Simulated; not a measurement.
# Sr4Se3C4, r2SCAN: a self-consistent calculation at fixed positions

Program: an electronic-structure code (development build), plane waves with its own PAW datasets. The cell is a known structure type with other elements put in, then strained and with its atoms displaced. It was generated, and needn't be a real material.

## Input

Lengths are in Å, energies in eV and positions fractional. Keys for the starting density, mixing and convergence are left out.

```yaml
crystal:
  lattice:
    - [-8.297997, -0.114339, -0.029772]
    - [-0.054567, -4.057262, 0.001369]
    - [0.050126, 2.026431, 6.510782]
  atoms:
    - { symbol: Sr, position: [0.005025, 0.987301, 0.987859] }
    - { symbol: Sr, position: [0.534644, 0.034486, 0.036176] }
    - { symbol: Sr, position: [0.765099, 0.711805, 0.389593] }
    - { symbol: Sr, position: [0.248093, 0.67695, 0.370774] }
    - { symbol: Se, position: [0.645864, 0.369868, 0.711576] }
    - { symbol: Se, position: [0.355416, 0.387336, 0.740487] }
    - { symbol: Se, position: [0.975487, 0.320628, 0.631501] }
    - { symbol: C, position: [0.746135, 0.053517, 0.198521] }
    - { symbol: C, position: [0.234355, 0.108664, 0.161139] }
    - { symbol: C, position: [0.000666, 0.561462, 0.162272] }
    - { symbol: C, position: [0.499814, 0.635057, 0.230527] }
kpoints:
  mp_grid: { grid: [2, 5, 3], shift: [0.0, 0.5, 0.0] }
magnetization:
  spin_polarized: false
scf:
  occupations: { method: gaussian, width: 0.1617 }
  lower_state_search: "off"
hamiltonian:
  pseudopotentials: { kind: paw }
  xc: r2scan
basis:
  ecutwfc: 500
```

## Result

- Free energy: -31647.4841 eV per cell, -2877.0440 eV per atom (its zero depends on the PAW datasets)
- Energy extrapolated to zero smearing: -31647.4090 eV per cell
- Valence electrons: 104
- k-points at the start of the run: 16
- Spin: not polarised

Electrons near each atom are the smooth valence density's integral over a sphere (radii in Å: Sr 1.40, Se 1.40, C 1.06). The spheres may overlap, only waves up to 11 Å⁻¹ are summed, and the values aren't ionic charges.

| Atom | Electrons |
|---|---|
| Sr 1 | 8.45 |
| Sr 2 | 8.53 |
| Sr 3 | 8.43 |
| Sr 4 | 8.35 |
| Se 5 | 15.01 |
| Se 6 | 14.94 |
| Se 7 | 14.95 |
| C 8 | 3.53 |
| C 9 | 3.38 |
| C 10 | 3.39 |
| C 11 | 3.41 |

Long-wave Fourier components of the smooth valence density, as its integral over the cell times exp(-iG·r), in electrons:

| h k l | d, Å | Re | Im |
|---|---|---|---|
| 1 0 0 | 8.296 | -2.13 | 4.00 |
| 0 0 1 | 6.511 | -4.61 | 13.8 |
| 1 0 -1 | 5.140 | -4.29 | 1.21 |
| 1 0 1 | 5.104 | -6.75 | -8.03 |
| 2 0 0 | 4.148 | 5.44 | 1.16 |
| 0 1 0 | 3.873 | -15.2 | -17.5 |
| 0 1 -1 | 3.872 | -11.9 | 20.9 |
| 1 1 -1 | 3.547 | 0.39 | -2.09 |
| 1 1 0 | 3.542 | 6.43 | 2.92 |
| 2 0 -1 | 3.510 | 14.7 | -13.2 |
| 2 0 1 | 3.487 | 7.34 | 5.04 |
| 1 -1 0 | 3.478 | 3.41 | 2.06 |
| 1 -1 1 | 3.471 | 7.72 | 1.07 |
| 0 0 2 | 3.256 | -18.6 | -16.0 |

This state isn't known to be the ground state.
